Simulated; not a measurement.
# Y2P4Cu2, PBE: a self-consistent calculation at fixed positions

Program: an electronic-structure code (development build), plane waves with its own PAW datasets. The cell is a known structure type with other elements put in, then strained and with its atoms displaced. It was generated, and needn't be a real material.

## Input

Lengths are in Å, energies in eV and positions fractional. Keys for the starting density, mixing and convergence are left out.

```yaml
crystal:
  lattice:
    - [3.73282, 0.084185, 0.046122]
    - [0.084185, 3.743313, -0.021409]
    - [0.117214, -0.054409, 9.675188]
  atoms:
    - { symbol: "Y", position: [0.260419, 0.257067, 0.235385] }
    - { symbol: "Y", position: [0.733907, 0.746174, 0.768667] }
    - { symbol: P, position: [0.762535, 0.257528, 0.997292] }
    - { symbol: P, position: [0.242979, 0.744194, 0.004096] }
    - { symbol: P, position: [0.752239, 0.755755, 0.339276] }
    - { symbol: P, position: [0.244674, 0.241026, 0.663806] }
    - { symbol: Cu, position: [0.750102, 0.248258, 0.49784] }
    - { symbol: Cu, position: [0.245565, 0.766895, 0.4957] }
kpoints:
  mp_grid: { grid: [5, 5, 2], shift: [0.5, 0.0, 0.5] }
magnetization:
  spin_polarized: false
scf:
  occupations: { method: fermi_dirac, width: 0.0235 }
  lower_state_search: "off"
hamiltonian:
  pseudopotentials: { kind: paw }
  xc: pbe
basis:
  ecutwfc: 420
```

## Result

- Free energy: -23977.4632 eV per cell, -2997.1829 eV per atom (its zero depends on the PAW datasets)
- Energy extrapolated to zero smearing: -23977.4614 eV per cell
- Valence electrons: 80
- k-points at the start of the run: 25
- Spin: not polarised

Electrons near each atom are the smooth valence density's integral over a sphere (radii in Å: Y 1.40, P 1.39, Cu 1.40). The spheres may overlap, only waves up to 11 Å⁻¹ are summed, and the values aren't ionic charges.

| Atom | Electrons |
|---|---|
| Y 1 | 9.02 |
| Y 2 | 9.00 |
| P 3 | 4.47 |
| P 4 | 4.47 |
| P 5 | 4.79 |
| P 6 | 4.74 |
| Cu 7 | 18.84 |
| Cu 8 | 18.85 |

Long-wave Fourier components of the smooth valence density, as its integral over the cell times exp(-iG·r), in electrons:

| h k l | d, Å | Re | Im |
|---|---|---|---|
| 0 0 1 | 9.672 | -30.5 | -0.77 |
| 0 0 2 | 4.836 | 22.0 | 1.78 |
| 0 1 0 | 3.740 | 1.44 | -0.08 |
| 1 0 0 | 3.729 | -0.20 | -0.02 |
| 1 0 1 | 3.509 | -8.77 | -0.09 |
| 0 1 -1 | 3.503 | 5.66 | 0.09 |
| 0 1 1 | 3.474 | -9.95 | 0.34 |
| 1 0 -1 | 3.451 | 8.00 | 0.29 |
| 0 0 3 | 3.224 | -25.4 | -1.88 |
| 1 0 2 | 2.989 | -3.68 | 0.08 |
| 0 1 -2 | 2.976 | 7.39 | -0.06 |
| 0 1 2 | 2.941 | -3.60 | 0.08 |
| 1 0 -2 | 2.918 | 6.24 | 0.21 |
| 1 1 0 | 2.703 | 18.4 | -1.14 |

This state isn't known to be the ground state.
